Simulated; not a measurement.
# As2SrRu2, a composed functional: a self-consistent calculation at fixed positions

Program: an electronic-structure code (development build), plane waves with its own PAW datasets. The cell is a known structure type with other elements put in, at an estimated volume. It was generated, and needn't be a real material.

## Input

Lengths are in Å, energies in eV and positions fractional. Keys for the starting density, mixing and convergence are left out.

```yaml
crystal:
  lattice:
    - [0.0, 4.00767574, 0.0]
    - [4.00767574, 0.0, 0.0]
    - [2.00383838, 2.00383838, -6.13193458]
  atoms:
    - { symbol: As, position: [0.3525, 0.3525, 0.295] }
    - { symbol: As, position: [0.6475, 0.6475, 0.705] }
    - { symbol: Sr, position: [0.0, 0.0, 0.0] }
    - { symbol: Ru, position: [0.75, 0.25, 0.5] }
    - { symbol: Ru, position: [0.25, 0.75, 0.5] }
kpoints:
  mp_grid: { grid: [5, 5, 3], shift: [0.5, 0.5, 0.0] }
magnetization:
  spin_polarized: false
scf:
  occupations: { method: fermi_dirac }
  lower_state_search: "off"
hamiltonian:
  pseudopotentials: { kind: paw }
  xc: { exchange: pbe, correlation: lyp }
basis:
  ecutwfc: 420
```

## Result

- Free energy: -25009.9710 eV per cell, -5001.9942 eV per atom (its zero depends on the PAW datasets)
- Energy extrapolated to zero smearing: -25009.9322 eV per cell
- Valence electrons: 72
- k-points at the start of the run: 24
- Spin: not polarised

Electrons near each atom are the smooth valence density's integral over a sphere (radii in Å: As 1.40, Sr 1.40, Ru 1.40). The spheres may overlap, only waves up to 11 Å⁻¹ are summed, and the values aren't ionic charges.

| Atom | Electrons |
|---|---|
| As 1 | 14.73 |
| As 2 | 14.73 |
| Sr 3 | 8.02 |
| Ru 4 | 15.59 |
| Ru 5 | 15.59 |

Long-wave Fourier components of the smooth valence density, as its integral over the cell times exp(-iG·r), in electrons:

| h k l | d, Å | Re | Im |
|---|---|---|---|
| 0 0 1 | 6.132 | -27.8 | 0.00 |
| 0 1 0 | 3.809 | -8.01 | 0.00 |
| 1 0 0 | 3.809 | -8.01 | 0.00 |
| 0 1 1 | 3.809 | -8.02 | 0.00 |
| 1 0 1 | 3.809 | -8.02 | 0.00 |
| 0 0 2 | 3.066 | 7.03 | 0.00 |
| 0 1 2 | 2.862 | 22.5 | 0.00 |
| 0 1 -1 | 2.862 | 22.5 | 0.00 |
| 1 0 2 | 2.862 | 22.5 | 0.00 |
| 1 0 -1 | 2.862 | 22.5 | 0.00 |
| 1 -1 0 | 2.834 | 5.37 | 0.00 |
| 1 1 1 | 2.834 | 5.37 | 0.00 |
| 1 1 0 | 2.572 | 15.4 | 0.00 |
| 1 1 2 | 2.572 | 15.4 | 0.00 |

This state isn't known to be the ground state.
